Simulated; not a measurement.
# CEr, a composed functional: a self-consistent calculation at fixed positions

Program: an electronic-structure code (development build), plane waves with its own PAW datasets. The cell is a known structure type with other elements put in, then strained and with its atoms displaced. It was generated, and needn't be a real material.

## Input

Lengths are in Å, energies in eV and positions fractional. Keys for the starting density, mixing and convergence are left out.

```yaml
crystal:
  lattice:
    - [0.039308, 2.57797, 2.558407]
    - [2.481748, 0.026001, 2.571714]
    - [2.560765, 2.670294, -0.053016]
  atoms:
    - { symbol: C, position: [0.469213, 0.457588, 0.557758] }
    - { symbol: Er, position: [0.08564, 0.92532, 0.005826] }
kpoints:
  mp_grid: { grid: [6, 6, 6], shift: [0.0, 0.0, 0.5] }
magnetization:
  spin_polarized: false
scf:
  occupations: { method: fermi_dirac, width: 0.0148 }
  lower_state_search: "off"
hamiltonian:
  pseudopotentials: { kind: paw }
  xc:
    exchange: { pbe: { weight: 1.0, kappa: 0.644, mu: 0.2671 } }
    correlation: pbesol
basis:
  ecutwfc: 420
```

## Result

- Free energy: -12403.8580 eV per cell, -6201.9290 eV per atom (its zero depends on the PAW datasets)
- Energy extrapolated to zero smearing: -12403.8521 eV per cell
- Valence electrons: 26
- k-points at the start of the run: 108
- Spin: not polarised

Electrons near each atom are the smooth valence density's integral over a sphere (radii in Å: C 1.06, Er 1.40). The spheres may overlap, only waves up to 11 Å⁻¹ are summed, and the values aren't ionic charges.

| Atom | Electrons |
|---|---|
| C 1 | 3.55 |
| Er 2 | 20.10 |

Long-wave Fourier components of the smooth valence density, as its integral over the cell times exp(-iG·r), in electrons:

| h k l | d, Å | Re | Im |
|---|---|---|---|
| 0 0 1 | 3.050 | 12.4 | 0.36 |
| 1 1 1 | 2.969 | 12.0 | -1.76 |
| 0 1 0 | 2.926 | 10.5 | 5.86 |
| 1 0 0 | 2.908 | 9.93 | -7.79 |
| 1 0 1 | 2.608 | 13.0 | -7.46 |
| 1 1 0 | 2.591 | 14.8 | 0.02 |
| 0 1 1 | 2.499 | 13.4 | 5.09 |
| 0 1 -1 | 1.861 | 8.90 | 5.06 |
| 1 1 2 | 1.848 | 9.99 | -1.56 |
| 2 1 1 | 1.816 | 8.05 | -5.16 |
| 1 0 -1 | 1.812 | 8.60 | -3.86 |
| 1 2 1 | 1.786 | 8.99 | 3.41 |
| 1 -1 0 | 1.765 | 5.42 | -7.37 |
| 1 0 2 | 1.600 | 5.69 | -4.02 |

This state isn't known to be the ground state.
